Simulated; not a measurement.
# K2InAgCl6, LDA +U: a self-consistent calculation at fixed positions

Program: an electronic-structure code (development build), plane waves with its own PAW datasets. The cell is a known structure type with other elements put in, at an estimated volume. It was generated, and needn't be a real material.

## Input

Lengths are in Å, energies in eV and positions fractional. Keys for the starting density, mixing and convergence are left out.

```yaml
crystal:
  lattice:
    - [0.0, 5.087322, 5.087322]
    - [5.087322, 0.0, 5.087322]
    - [5.087322, 5.087322, 0.0]
  atoms:
    - { symbol: K, position: [0.25, 0.25, 0.25] }
    - { symbol: K, position: [0.75, 0.75, 0.75] }
    - { symbol: In, position: [0.0, 0.0, 0.0] }
    - { symbol: Ag, position: [0.5, 0.5, 0.5] }
    - { symbol: Cl, position: [0.76021, 0.23979, 0.23979] }
    - { symbol: Cl, position: [0.23979, 0.76021, 0.23979] }
    - { symbol: Cl, position: [0.23979, 0.76021, 0.76021] }
    - { symbol: Cl, position: [0.76021, 0.23979, 0.76021] }
    - { symbol: Cl, position: [0.23979, 0.23979, 0.76021] }
    - { symbol: Cl, position: [0.76021, 0.76021, 0.23979] }
kpoints:
  mp_grid: { grid: [3, 3, 3], shift: [0.0, 0.0, 0.0] }
magnetization:
  spin_polarized: false
scf:
  occupations: { method: cold, width: 0.0376 }
  lower_state_search: "off"
hamiltonian:
  pseudopotentials: { kind: paw }
  xc: lda
  hubbard:
    projectors: all-electron-ortho-atomic
    sites: [{ species: In, l: d, u_eff: 9.62 }]
basis:
  ecutwfc: 420
```

## Result

- Free energy: -22185.0426 eV per cell, -2218.5043 eV per atom (its zero depends on the PAW datasets)
- Energy extrapolated to zero smearing: -22185.0426 eV per cell
- Valence electrons: 92
- k-points at the start of the run: 4
- Spin: not polarised

Electrons near each atom are the smooth valence density's integral over a sphere (radii in Å: K 1.40, In 1.40, Ag 1.40, Cl 1.28). The spheres may overlap, only waves up to 11 Å⁻¹ are summed, and the values aren't ionic charges.

| Atom | Electrons |
|---|---|
| K 1 | 7.76 |
| K 2 | 7.76 |
| In 3 | 11.65 |
| Ag 4 | 17.94 |
| Cl 5 | 6.23 |
| Cl 6 | 6.23 |
| Cl 7 | 6.23 |
| Cl 8 | 6.23 |
| Cl 9 | 6.23 |
| Cl 10 | 6.23 |

Eigenvalues of the Hubbard occupation matrices (for one spin):

- In 3 4d: 1.00 1.00 1.00 1.00 1.00

Long-wave Fourier components of the smooth valence density, as its integral over the cell times exp(-iG·r), in electrons:

| h k l | d, Å | Re | Im |
|---|---|---|---|
| 0 0 1 | 5.874 | -3.70 | 0.00 |
| 0 1 0 | 5.874 | -3.70 | 0.00 |
| 1 0 0 | 5.874 | -3.70 | 0.00 |
| 1 1 1 | 5.874 | -3.70 | 0.00 |
| 0 1 1 | 5.087 | 23.8 | 0.00 |
| 1 0 1 | 5.087 | 23.8 | 0.00 |
| 1 1 0 | 5.087 | 23.8 | 0.00 |
| 0 1 -1 | 3.597 | 25.6 | 0.00 |
| 1 0 -1 | 3.597 | 25.6 | 0.00 |
| 1 1 2 | 3.597 | 25.6 | 0.00 |
| 1 2 1 | 3.597 | 25.6 | 0.00 |
| 1 -1 0 | 3.597 | 25.6 | 0.00 |
| 2 1 1 | 3.597 | 25.6 | 0.00 |
| 0 1 2 | 3.068 | -5.68 | 0.00 |

This state isn't known to be the ground state.
